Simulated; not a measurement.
# Si2Ir2Nd, PBE: a self-consistent calculation at fixed positions

Program: an electronic-structure code (development build), plane waves with its own PAW datasets. The cell is disordered. It was generated, and needn't be a real material.

## Input

Lengths are in Å, energies in eV and positions fractional. Keys for the starting density, mixing and convergence are left out.

```yaml
crystal:
  lattice:
    - [3.911403, 0.327292, -0.329594]
    - [0.272961, 4.828848, 0.221809]
    - [-0.21864, 0.143801, 4.607018]
  atoms:
    - { symbol: Si, position: [0.014467, 0.598449, 0.13572] }
    - { symbol: Si, position: [0.561565, 0.420376, 0.259635] }
    - { symbol: Ir, position: [0.306694, 0.392648, 0.764686] }
    - { symbol: Ir, position: [0.472777, 0.894824, 0.037324] }
    - { symbol: Nd, position: [0.904744, 0.942431, 0.574852] }
kpoints:
  mp_grid: { grid: [5, 4, 4], shift: [0.0, 0.5, 0.5] }
magnetization:
  spin_polarized: false
scf:
  occupations: { method: fermi_dirac }
  lower_state_search: "off"
hamiltonian:
  pseudopotentials: { kind: paw }
  xc: pbe
basis:
  ecutwfc: 420
```

## Result

- Free energy: -32472.4780 eV per cell, -6494.4956 eV per atom (its zero depends on the PAW datasets)
- Energy extrapolated to zero smearing: -32472.2222 eV per cell
- Valence electrons: 56
- k-points at the start of the run: 40
- Spin: not polarised

Electrons near each atom are the smooth valence density's integral over a sphere (radii in Å: Si 1.40, Ir 1.40, Nd 1.40). The spheres may overlap, only waves up to 11 Å⁻¹ are summed, and the values aren't ionic charges.

| Atom | Electrons |
|---|---|
| Si 1 | 4.21 |
| Si 2 | 4.11 |
| Ir 3 | 16.15 |
| Ir 4 | 16.28 |
| Nd 5 | 11.79 |

Long-wave Fourier components of the smooth valence density, as the integral over the cell of the density times exp(-iG·r), in electrons:

| h k l | d, Å | Re | Im |
|---|---|---|---|
| 0 1 0 | 4.777 | 5.35 | 3.61 |
| 0 0 1 | 4.557 | 6.94 | 10.6 |
| 1 0 0 | 3.865 | -9.01 | -8.07 |
| 0 1 1 | 3.462 | 8.02 | -1.00 |
| 1 1 0 | 3.245 | -6.13 | 9.16 |
| 1 0 -1 | 3.174 | -22.7 | -7.90 |
| 0 1 -1 | 3.154 | -5.99 | 9.24 |
| 1 -1 0 | 2.810 | 5.34 | 9.53 |
| 1 0 1 | 2.763 | -5.74 | -4.00 |
| 1 1 -1 | 2.714 | 2.15 | -9.22 |
| 1 -1 -1 | 2.579 | -6.74 | -8.15 |
| 1 1 1 | 2.578 | -19.6 | -9.09 |
| 0 2 0 | 2.388 | 7.25 | 17.8 |
| 0 0 2 | 2.278 | 1.39 | -5.51 |

This state isn't known to be the ground state. Spin polarisation was switched off, and a magnetic state may lie much lower.
